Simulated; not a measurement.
# Yb2Br4Sc, PBE: a self-consistent calculation at fixed positions

Program: an electronic-structure code (development build), plane waves with its own PAW datasets. The cell is a crystal's, with a point defect. It was generated, and needn't be a real material.

## Input

Lengths are in Å, energies in eV and positions fractional. Keys for the starting density, mixing and convergence are left out.

```yaml
crystal:
  lattice:
    - [6.85198, -0.008469, -0.002059]
    - [-0.008852, 7.174981, -0.006099]
    - [-0.001357, -0.003846, 4.523012]
  atoms:
    - { symbol: Yb, position: [0.002705, 0.006561, 0.014944] }
    - { symbol: Yb, position: [0.503614, 0.503028, 0.506097] }
    - { symbol: Br, position: [0.264972, 0.345095, 0.981254] }
    - { symbol: Br, position: [0.743958, 0.660953, 0.987607] }
    - { symbol: Br, position: [0.756636, 0.161652, 0.50725] }
    - { symbol: Br, position: [0.237732, 0.853235, 0.483188] }
    - { symbol: Sc, position: [0.459128, 0.940274, 0.103661] }
kpoints:
  mp_grid: { grid: [3, 3, 4], shift: [0.5, 0.5, 0.0] }
magnetization:
  spin_polarized: false
scf:
  occupations: { method: fermi_dirac }
  lower_state_search: "off"
hamiltonian:
  pseudopotentials: { kind: paw }
  xc: pbe
basis:
  ecutwfc: 420
```

## Result

- Free energy: -40866.3919 eV per cell, -5838.0560 eV per atom (its zero depends on the PAW datasets)
- Energy extrapolated to zero smearing: -40866.2833 eV per cell
- Valence electrons: 87
- k-points at the start of the run: 19
- Spin: not polarised

Electrons near each atom are the smooth valence density's integral over a sphere (radii in Å: Yb 1.40, Br 1.40, Sc 1.40). The spheres may overlap, only waves up to 11 Å⁻¹ are summed, and the values aren't ionic charges.

| Atom | Electrons |
|---|---|
| Yb 1 | 22.09 |
| Yb 2 | 22.03 |
| Br 3 | 6.09 |
| Br 4 | 6.11 |
| Br 5 | 6.09 |
| Br 6 | 6.23 |
| Sc 7 | 9.65 |

Long-wave Fourier components of the smooth valence density, as its integral over the cell times exp(-iG·r), in electrons:

| h k l | d, Å | Re | Im |
|---|---|---|---|
| 0 1 0 | 7.175 | 9.25 | 2.93 |
| 1 0 0 | 6.852 | -9.35 | -2.34 |
| 1 -1 0 | 4.961 | 32.9 | 0.88 |
| 1 1 0 | 4.949 | 34.2 | -7.10 |
| 0 0 1 | 4.523 | 6.67 | -5.54 |
| 0 1 -1 | 3.829 | 31.4 | 8.88 |
| 0 1 1 | 3.823 | 36.0 | -5.90 |
| 1 0 -1 | 3.776 | 31.8 | -4.33 |
| 1 0 1 | 3.774 | 28.5 | -0.52 |
| 0 2 0 | 3.587 | 35.7 | 3.21 |
| 2 0 0 | 3.426 | 27.2 | 2.22 |
| 1 -1 1 | 3.344 | 5.98 | 5.34 |
| 1 1 -1 | 3.341 | -12.7 | -4.89 |
| 1 -1 -1 | 3.341 | 5.56 | -2.66 |

This state isn't known to be the ground state.
